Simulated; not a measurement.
# YCl, r2SCAN: a self-consistent calculation at fixed positions

Program: an electronic-structure code (development build), plane waves with its own PAW datasets. The cell is a known structure type with other elements put in, then strained and with its atoms displaced. It was generated, and needn't be a real material.

## Input

Lengths are in Å, energies in eV and positions fractional. Keys for the starting density, mixing and convergence are left out.

```yaml
crystal:
  lattice:
    - [-0.122175, 2.731445, 2.729649]
    - [2.702332, -0.103233, 2.710707]
    - [2.662988, 2.673159, -0.063888]
  atoms:
    - { symbol: "Y", position: [0.006621, 0.005742, 0.98576] }
    - { symbol: Cl, position: [0.472365, 0.526866, 0.47502] }
kpoints:
  mp_grid: { grid: [6, 6, 6], shift: [0.5, 0.0, 0.5] }
magnetization:
  spin_polarized: false
scf:
  occupations: { method: fermi_dirac }
  lower_state_search: "off"
hamiltonian:
  pseudopotentials: { kind: paw }
  xc: r2scan
basis:
  ecutwfc: 500
```

## Result

- Free energy: -4945.7303 eV per cell, -2472.8652 eV per atom (its zero depends on the PAW datasets)
- Energy extrapolated to zero smearing: -4945.7072 eV per cell
- Valence electrons: 18
- k-points at the start of the run: 108
- Spin: not polarised

Electrons near each atom are the smooth valence density's integral over a sphere (radii in Å: Y 1.40, Cl 1.28). The spheres may overlap, only waves up to 11 Å⁻¹ are summed, and the values aren't ionic charges.

| Atom | Electrons |
|---|---|
| Y 1 | 9.03 |
| Cl 2 | 6.43 |

Long-wave Fourier components of the smooth valence density, as its integral over the cell times exp(-iG·r), in electrons:

| h k l | d, Å | Re | Im |
|---|---|---|---|
| 1 0 0 | 3.251 | 1.99 | -0.93 |
| 0 1 0 | 3.221 | 1.96 | 0.45 |
| 0 0 1 | 3.160 | 1.89 | -0.09 |
| 1 1 1 | 3.063 | 1.84 | -0.53 |
| 1 1 0 | 2.751 | 7.70 | -0.35 |
| 1 0 1 | 2.750 | 7.56 | 1.19 |
| 0 1 1 | 2.739 | 7.66 | 0.22 |
| 1 -1 0 | 2.001 | 4.19 | 0.48 |
| 1 0 -1 | 1.972 | 4.10 | -0.33 |
| 0 1 -1 | 1.962 | 3.97 | -0.78 |
| 2 1 1 | 1.928 | 3.79 | 0.35 |
| 1 2 1 | 1.912 | 3.78 | -0.07 |
| 1 1 2 | 1.886 | 3.56 | 0.61 |
| 1 -1 -1 | 1.692 | 1.24 | -0.30 |

This state isn't known to be the ground state.
